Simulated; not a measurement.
# LiBC4N4, r2SCAN: a self-consistent calculation at fixed positions

Program: an electronic-structure code (development build), plane waves with its own PAW datasets. The cell is strained, with displaced atoms. It was generated, and needn't be a real material.

## Input

Lengths are in Å, energies in eV and positions fractional. Keys for the starting density, mixing and convergence are left out.

```yaml
crystal:
  lattice:
    - [5.565336, 0.015093, 0.016798]
    - [0.015093, 5.560923, 0.011345]
    - [0.016798, 0.011345, 5.567167]
  atoms:
    - { symbol: Li, position: [0.499732, 0.492745, 0.497217] }
    - { symbol: B, position: [0.009237, 0.009835, 0.004423] }
    - { symbol: C, position: [0.841584, 0.167721, 0.166387] }
    - { symbol: C, position: [0.169428, 0.1589, 0.827714] }
    - { symbol: C, position: [0.172396, 0.832283, 0.158598] }
    - { symbol: C, position: [0.84721, 0.837472, 0.830062] }
    - { symbol: "N", position: [0.726951, 0.285869, 0.277714] }
    - { symbol: "N", position: [0.28651, 0.293022, 0.712991] }
    - { symbol: "N", position: [0.290511, 0.712383, 0.301341] }
    - { symbol: "N", position: [0.711257, 0.720259, 0.710467] }
kpoints:
  mp_grid: { grid: [3, 3, 3], shift: [0.5, 0.5, 0.0] }
magnetization:
  spin_polarized: false
scf:
  occupations: { method: fermi_dirac }
  lower_state_search: "off"
hamiltonian:
  pseudopotentials: { kind: paw }
  xc: r2scan
basis:
  ecutwfc: 500
```

## Result

- Free energy: -2907.0880 eV per cell, -290.7088 eV per atom (its zero depends on the PAW datasets)
- Energy extrapolated to zero smearing: -2907.0880 eV per cell
- Valence electrons: 42
- k-points at the start of the run: 14
- Spin: not polarised

Electrons near each atom are the smooth valence density's integral over a sphere (radii in Å: Li 1.40, B 1.15, C 1.06, N 1.02). The spheres may overlap, only waves up to 11 Å⁻¹ are summed, and the values aren't ionic charges.

| Atom | Electrons |
|---|---|
| Li 1 | 3.18 |
| B 2 | 3.93 |
| C 3 | 4.99 |
| C 4 | 4.69 |
| C 5 | 4.48 |
| C 6 | 4.51 |
| N 7 | 5.44 |
| N 8 | 5.25 |
| N 9 | 5.12 |
| N 10 | 5.16 |

Long-wave Fourier components of the smooth valence density, as its integral over the cell times exp(-iG·r), in electrons:

| h k l | d, Å | Re | Im |
|---|---|---|---|
| 0 0 1 | 5.567 | 2.06 | 0.12 |
| 1 0 0 | 5.565 | 2.76 | -0.36 |
| 0 1 0 | 5.561 | 2.49 | -0.13 |
| 1 0 1 | 3.948 | 8.10 | 0.05 |
| 1 1 0 | 3.944 | 7.92 | -0.42 |
| 0 1 1 | 3.942 | 7.36 | -0.26 |
| 0 1 -1 | 3.926 | 7.98 | -0.77 |
| 1 0 -1 | 3.924 | 7.26 | 0.31 |
| 1 -1 0 | 3.923 | 7.44 | 0.53 |
| 1 1 1 | 3.229 | 0.06 | -19.4 |
| 1 -1 1 | 3.209 | 0.89 | 18.8 |
| 1 1 -1 | 3.208 | 1.67 | 18.7 |
| 1 -1 -1 | 3.205 | 0.10 | -19.7 |
| 0 0 2 | 2.784 | -12.0 | -0.17 |

This state isn't known to be the ground state.
